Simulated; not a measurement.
# Si3OAs2, a composed functional: a self-consistent calculation at fixed positions

Program: an electronic-structure code (development build), plane waves with its own PAW datasets. The cell is a crystal's, with a point defect. It was generated, and needn't be a real material.

## Input

Lengths are in Å, energies in eV and positions fractional. Keys for the starting density, mixing and convergence are left out.

```yaml
crystal:
  lattice:
    - [0.047009, 6.515936, 0.233447]
    - [3.159085, 0.023505, -0.045904]
    - [1.647927, 1.496731, -3.86413]
  atoms:
    - { symbol: Si, position: [0.1823, 0.326172, 0.340207] }
    - { symbol: Si, position: [0.648918, 0.335483, 0.349986] }
    - { symbol: Si, position: [0.347601, 0.688353, 0.657763] }
    - { symbol: O, position: [0.83493, 0.666197, 0.67239] }
    - { symbol: As, position: [0.021512, 0.034733, 0.009733] }
    - { symbol: As, position: [0.509556, 0.003126, 0.021247] }
kpoints:
  mp_grid: { grid: [3, 6, 5], shift: [0.0, 0.0, 0.0] }
magnetization:
  spin_polarized: false
scf:
  occupations: { method: fermi_dirac }
  lower_state_search: "off"
hamiltonian:
  pseudopotentials: { kind: paw }
  xc:
    exchange: { pbe: { weight: 1.0, kappa: 0.776, mu: 0.1551 } }
    correlation: lyp
basis:
  ecutwfc: 420
```

## Result

- Free energy: -12078.9846 eV per cell, -2013.1641 eV per atom (its zero depends on the PAW datasets)
- Energy extrapolated to zero smearing: -12078.9339 eV per cell
- Valence electrons: 48
- k-points at the start of the run: 46
- Spin: not polarised

Electrons near each atom are the smooth valence density's integral over a sphere (radii in Å: Si 1.40, O 0.95, As 1.40). The spheres may overlap, only waves up to 11 Å⁻¹ are summed, and the values aren't ionic charges.

| Atom | Electrons |
|---|---|
| Si 1 | 3.56 |
| Si 2 | 3.43 |
| Si 3 | 3.81 |
| O 4 | 5.44 |
| As 5 | 14.11 |
| As 6 | 14.42 |

Long-wave Fourier components of the smooth valence density, as its integral over the cell times exp(-iG·r), in electrons:

| h k l | d, Å | Re | Im |
|---|---|---|---|
| 1 0 0 | 6.162 | 0.52 | 1.11 |
| 1 0 1 | 3.918 | -3.18 | 0.45 |
| 0 0 1 | 3.891 | 17.5 | 0.74 |
| 2 0 0 | 3.081 | 16.3 | -0.79 |
| 0 1 1 | 2.957 | 15.5 | -7.09 |
| 2 0 1 | 2.925 | 14.9 | -8.50 |
| 0 1 0 | 2.896 | 15.9 | 0.74 |
| 1 0 -1 | 2.891 | 2.22 | -4.38 |
| 1 1 1 | 2.809 | 1.11 | -4.81 |
| 1 -1 0 | 2.749 | 1.79 | -1.93 |
| 1 -1 -1 | 2.542 | -3.43 | 0.57 |
| 1 1 0 | 2.509 | -3.91 | -2.35 |
| 2 1 1 | 2.284 | 19.1 | -6.70 |
| 2 -1 0 | 2.247 | 20.2 | -1.30 |

This state isn't known to be the ground state.
